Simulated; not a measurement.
# TbRh2Si2, RPBE: a self-consistent calculation at fixed positions

Program: an electronic-structure code (development build), plane waves with its own PAW datasets. The cell matches entry 1538568 of the Crystallography Open Database, at 0.986 times its volume per atom.

## Input

Lengths are in Å, energies in eV and positions fractional. Keys for the starting density, mixing and convergence are left out.

```yaml
crystal:
  lattice:
    - [-2.00526812, 2.00526812, 4.95097215]
    - [2.00526812, -2.00526812, 4.95097215]
    - [2.00526812, 2.00526812, -4.95097215]
  atoms:
    - { symbol: Tb, position: [0.0, 0.0, 0.0] }
    - { symbol: Rh, position: [0.75, 0.25, 0.5] }
    - { symbol: Rh, position: [0.25, 0.75, 0.5] }
    - { symbol: Si, position: [0.38, 0.38, 0.0] }
    - { symbol: Si, position: [0.62, 0.62, 0.0] }
kpoints:
  mp_grid: { grid: [5, 5, 6], shift: [0.5, 0.5, 0.0] }
magnetization:
  spin_polarized: false
scf:
  occupations: { method: methfessel_paxton, width: 0.1957 }
  lower_state_search: "off"
hamiltonian:
  pseudopotentials: { kind: paw }
  xc: rpbe
basis:
  ecutwfc: 420
```

## Result

- Free energy: -24052.9547 eV per cell, -4810.5909 eV per atom (its zero depends on the PAW datasets)
- Energy extrapolated to zero smearing: -24052.9214 eV per cell
- Valence electrons: 61
- k-points at the start of the run: 48
- Spin: not polarised

Electrons near each atom are the smooth valence density's integral over a sphere (radii in Å: Tb 1.40, Rh 1.40, Si 1.40). The spheres may overlap, only waves up to 11 Å⁻¹ are summed, and the values aren't ionic charges.

| Atom | Electrons |
|---|---|
| Tb 1 | 16.91 |
| Rh 2 | 16.63 |
| Rh 3 | 16.63 |
| Si 4 | 3.98 |
| Si 5 | 3.98 |

Long-wave Fourier components of the smooth valence density, as its integral over the cell times exp(-iG·r), in electrons:

| h k l | d, Å | Re | Im |
|---|---|---|---|
| 1 1 -1 | 4.951 | -12.7 | 0.00 |
| 0 1 0 | 3.717 | 10.9 | 0.00 |
| 0 1 -1 | 3.717 | 10.9 | 0.00 |
| 1 0 0 | 3.717 | 10.9 | 0.00 |
| 1 0 -1 | 3.717 | 10.9 | 0.00 |
| 0 0 1 | 2.836 | -7.49 | 0.00 |
| 1 -1 0 | 2.836 | -7.49 | 0.00 |
| 1 2 -2 | 2.549 | 10.9 | 0.00 |
| 1 2 -1 | 2.549 | 10.9 | 0.00 |
| 2 1 -2 | 2.549 | 10.9 | 0.00 |
| 2 1 -1 | 2.549 | 10.9 | 0.00 |
| 2 2 -2 | 2.475 | 26.4 | 0.00 |
| 2 0 -1 | 2.461 | 27.4 | 0.00 |
| 0 2 -1 | 2.461 | 27.4 | 0.00 |

A later search on this cell and these settings reached a state 5.7 meV per atom lower, so the state above isn't the ground state.
